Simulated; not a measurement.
# P2Sc2Tb5Te5, PBE: a self-consistent calculation at fixed positions

Program: an electronic-structure code (development build), plane waves with its own PAW datasets. The cell is a stack of two films. It was generated, and needn't be a real material.

## Input

Lengths are in Å, energies in eV and positions fractional. Keys for the starting density, mixing and convergence are left out.

```yaml
crystal:
  lattice:
    - [3.873654, -0.153266, 0.105509]
    - [1.804094, 3.404793, 0.123091]
    - [0.690019, 0.531151, 27.256847]
  atoms:
    - { symbol: P, position: [0.326747, 0.813083, 0.025448] }
    - { symbol: P, position: [0.65795, 0.145303, 0.125573] }
    - { symbol: Sc, position: [0.99068, 0.473169, 0.074369] }
    - { symbol: Sc, position: [0.328303, 0.810772, 0.176526] }
    - { symbol: Tb, position: [0.790517, 0.102089, 0.25259] }
    - { symbol: Tb, position: [0.10538, 0.436781, 0.404156] }
    - { symbol: Tb, position: [0.447925, 0.763025, 0.558792] }
    - { symbol: Tb, position: [0.790876, 0.10137, 0.710123] }
    - { symbol: Tb, position: [0.103266, 0.443814, 0.862656] }
    - { symbol: Te, position: [0.456991, 0.767145, 0.328828] }
    - { symbol: Te, position: [0.801448, 0.083311, 0.48195] }
    - { symbol: Te, position: [0.110477, 0.440362, 0.632855] }
    - { symbol: Te, position: [0.450274, 0.759779, 0.787828] }
    - { symbol: Te, position: [0.790597, 0.093179, 0.939843] }
kpoints:
  mp_grid: { grid: [5, 5, 1], shift: [0.0, 0.0, 0.5] }
magnetization:
  spin_polarized: false
scf:
  occupations: { method: fermi_dirac }
  lower_state_search: "off"
hamiltonian:
  pseudopotentials: { kind: paw }
  xc: pbe
basis:
  ecutwfc: 420
```

## Result

- Free energy: -90390.3753 eV per cell, -6456.4554 eV per atom (its zero depends on the PAW datasets)
- Energy extrapolated to zero smearing: -90388.2849 eV per cell
- Valence electrons: 207
- k-points at the start of the run: 13
- Spin: not polarised

Electrons near each atom are the smooth valence density's integral over a sphere (radii in Å: P 1.39, Sc 1.40, Tb 1.40, Te 1.40). The spheres may overlap, only waves up to 11 Å⁻¹ are summed, and the values aren't ionic charges.

| Atom | Electrons |
|---|---|
| P 1 | 4.33 |
| P 2 | 4.65 |
| Sc 3 | 9.66 |
| Sc 4 | 9.61 |
| Tb 5 | 16.96 |
| Tb 6 | 16.94 |
| Tb 7 | 16.96 |
| Tb 8 | 16.93 |
| Tb 9 | 16.93 |
| Te 10 | 14.31 |
| Te 11 | 14.30 |
| Te 12 | 14.33 |
| Te 13 | 14.32 |
| Te 14 | 14.06 |

Long-wave Fourier components of the smooth valence density, as its integral over the cell times exp(-iG·r), in electrons:

| h k l | d, Å | Re | Im |
|---|---|---|---|
| 0 0 1 | 27.209 | -18.3 | 8.18 |
| 0 0 2 | 13.605 | -10.2 | 10.2 |
| 0 0 3 | 9.070 | -4.01 | 6.74 |
| 0 0 4 | 6.802 | -5.08 | -1.30 |
| 0 0 5 | 5.442 | -6.44 | -3.24 |
| 0 0 6 | 4.535 | -13.6 | -6.81 |
| 0 0 7 | 3.887 | -0.54 | 7.50 |
| 1 0 0 | 3.494 | 10.0 | 6.60 |
| 1 0 1 | 3.478 | 9.83 | 7.94 |
| 0 1 0 | 3.471 | 5.65 | -0.21 |
| 0 1 1 | 3.462 | 3.75 | -14.4 |
| 1 0 -1 | 3.453 | 5.76 | -0.64 |
| 0 1 -1 | 3.425 | -3.05 | 1.95 |
| 1 0 2 | 3.407 | 13.3 | 2.61 |

This state isn't known to be the ground state.
